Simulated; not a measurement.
# Ga2H2Ge2Ca2Sc3SnB, r2SCAN: a self-consistent calculation at fixed positions

Program: an electronic-structure code (development build), plane waves with its own PAW datasets. The cell is a stack of two films. It was generated, and needn't be a real material.

## Input

Lengths are in Å, energies in eV and positions fractional. Keys for the starting density, mixing and convergence are left out.

```yaml
crystal:
  lattice:
    - [4.320449, 0.030656, -0.015182]
    - [-0.032936, -4.612492, -0.024402]
    - [-0.043213, 0.06465, 12.105607]
  atoms:
    - { symbol: Ga, position: [0.027609, 0.947355, 0.234576] }
    - { symbol: Ga, position: [0.523504, 0.931343, 0.518268] }
    - { symbol: H, position: [0.028052, 0.301756, 0.235507] }
    - { symbol: H, position: [0.52201, 0.302669, 0.518931] }
    - { symbol: Ge, position: [0.526529, 0.793932, 0.14087] }
    - { symbol: Ge, position: [0.026079, 0.800742, 0.425997] }
    - { symbol: Ca, position: [0.023894, 0.370431, 0.047746] }
    - { symbol: Ca, position: [0.523267, 0.37202, 0.3285] }
    - { symbol: Sc, position: [0.450775, 0.715438, 0.67824] }
    - { symbol: Sc, position: [0.947466, 0.723305, 0.86687] }
    - { symbol: Sc, position: [0.942225, 0.229192, 0.677655] }
    - { symbol: Sn, position: [0.445248, 0.227322, 0.866799] }
    - { symbol: B, position: [0.947719, 0.725125, 0.677162] }
kpoints:
  mp_grid: { grid: [4, 4, 2], shift: [0.5, 0.0, 0.5] }
magnetization:
  spin_polarized: false
scf:
  occupations: { method: fermi_dirac }
  lower_state_search: "off"
hamiltonian:
  pseudopotentials: { kind: paw }
  xc: r2scan
total_charge: 1
basis:
  ecutwfc: 500
```

## Result

- Free energy: -32488.8433 eV per cell, -2499.1418 eV per atom (its zero depends on the PAW datasets)
- Energy extrapolated to zero smearing: -32488.7628 eV per cell
- Valence electrons: 125
- k-points at the start of the run: 16
- Spin: not polarised

Electrons near each atom are the smooth valence density's integral over a sphere (radii in Å: Ga 1.40, H 0.66, Ge 1.40, Ca 1.40, Sc 1.40, Sn 1.40, B 1.15). The spheres may overlap, only waves up to 11 Å⁻¹ are summed, and the values aren't ionic charges.

| Atom | Electrons |
|---|---|
| Ga 1 | 12.29 |
| Ga 2 | 12.44 |
| H 3 | 0.69 |
| H 4 | 0.64 |
| Ge 5 | 12.86 |
| Ge 6 | 12.93 |
| Ca 7 | 8.49 |
| Ca 8 | 8.41 |
| Sc 9 | 10.03 |
| Sc 10 | 9.49 |
| Sc 11 | 9.55 |
| Sn 12 | 12.36 |
| B 13 | 2.94 |

Long-wave Fourier components of the smooth valence density, as its integral over the cell times exp(-iG·r), in electrons:

| h k l | d, Å | Re | Im |
|---|---|---|---|
| 0 0 1 | 12.105 | -5.61 | -0.49 |
| 0 0 2 | 6.052 | -8.15 | -0.80 |
| 0 1 0 | 4.612 | 15.4 | 17.8 |
| 0 1 -1 | 4.325 | -20.9 | -3.72 |
| 1 0 0 | 4.320 | -0.56 | -0.09 |
| 0 1 1 | 4.295 | -1.99 | -19.0 |
| 1 0 -1 | 4.078 | 3.76 | 3.15 |
| 1 0 1 | 4.059 | 1.27 | -6.35 |
| 0 0 3 | 4.035 | -11.8 | 0.14 |
| 0 1 -2 | 3.687 | -8.03 | 7.01 |
| 0 1 2 | 3.650 | 8.68 | -1.85 |
| 1 0 -2 | 3.528 | -8.02 | -6.91 |
| 1 0 2 | 3.504 | -1.09 | 7.16 |
| 1 -1 0 | 3.176 | 1.77 | -2.71 |

This state isn't known to be the ground state.
